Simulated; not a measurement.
# NaRb3Be2F7, PBE: a self-consistent calculation at fixed positions

Program: an electronic-structure code (development build), plane waves with its own PAW datasets. The cell is a crystal's, with a point defect. It was generated, and needn't be a real material.

## Input

Lengths are in Å, energies in eV and positions fractional. Keys for the starting density, mixing and convergence are left out.

```yaml
crystal:
  lattice:
    - [5.819986, 0.178582, 0.032006]
    - [-2.755336, 4.911249, -0.023582]
    - [0.04166, -0.011391, 7.449979]
  atoms:
    - { symbol: Na, position: [0.009643, 0.014096, 0.000761] }
    - { symbol: Rb, position: [0.00257, 0.99989, 0.496975] }
    - { symbol: Rb, position: [0.329865, 0.662971, 0.139071] }
    - { symbol: Rb, position: [0.674772, 0.337871, 0.85344] }
    - { symbol: Be, position: [0.331547, 0.65956, 0.74412] }
    - { symbol: Be, position: [0.675547, 0.340234, 0.260256] }
    - { symbol: F, position: [0.670381, 0.331515, 0.457014] }
    - { symbol: F, position: [0.196958, 0.813771, 0.827928] }
    - { symbol: F, position: [0.184759, 0.37306, 0.834945] }
    - { symbol: F, position: [0.613805, 0.811166, 0.832632] }
    - { symbol: F, position: [0.817831, 0.192939, 0.175959] }
    - { symbol: F, position: [0.387621, 0.186544, 0.17523] }
    - { symbol: F, position: [0.80966, 0.618475, 0.176894] }
kpoints:
  mp_grid: { grid: [4, 4, 3], shift: [0.0, 0.0, 0.5] }
magnetization:
  spin_polarized: false
scf:
  occupations: { method: fermi_dirac, width: 0.1348 }
  lower_state_search: "off"
hamiltonian:
  pseudopotentials: { kind: paw }
  xc: pbe
basis:
  ecutwfc: 420
```

## Result

- Free energy: -17148.4042 eV per cell, -1319.1080 eV per atom (its zero depends on the PAW datasets)
- Energy extrapolated to zero smearing: -17148.3322 eV per cell
- Valence electrons: 89
- k-points at the start of the run: 26
- Spin: not polarised

Electrons near each atom are the smooth valence density's integral over a sphere (radii in Å: Na 1.40, Rb 1.40, Be 1.31, F 0.96). The spheres may overlap, only waves up to 11 Å⁻¹ are summed, and the values aren't ionic charges.

| Atom | Electrons |
|---|---|
| Na 1 | 8.44 |
| Rb 2 | 7.44 |
| Rb 3 | 7.51 |
| Rb 4 | 7.49 |
| Be 5 | 4.31 |
| Be 6 | 6.21 |
| F 7 | 6.77 |
| F 8 | 6.78 |
| F 9 | 6.77 |
| F 10 | 6.75 |
| F 11 | 6.79 |
| F 12 | 6.76 |
| F 13 | 6.78 |

Long-wave Fourier components of the smooth valence density, as its integral over the cell times exp(-iG·r), in electrons:

| h k l | d, Å | Re | Im |
|---|---|---|---|
| 0 0 1 | 7.450 | 22.6 | -2.28 |
| 1 0 0 | 5.163 | 3.81 | 5.17 |
| 0 1 0 | 4.993 | 3.40 | -6.66 |
| 1 -1 0 | 4.894 | 2.45 | -5.12 |
| 1 0 1 | 4.260 | 9.48 | -5.79 |
| 1 0 -1 | 4.227 | -7.26 | -6.54 |
| 0 1 -1 | 4.155 | 9.26 | 3.73 |
| 0 1 1 | 4.141 | -7.04 | 5.68 |
| 1 -1 1 | 4.111 | -6.99 | 6.74 |
| 1 -1 -1 | 4.069 | 9.53 | 5.65 |
| 0 0 2 | 3.725 | -6.26 | 4.07 |
| 1 0 2 | 3.033 | 10.8 | 1.44 |
| 1 0 -2 | 3.009 | 8.68 | 4.12 |
| 0 1 -2 | 2.991 | 10.4 | -2.91 |

This state isn't known to be the ground state.
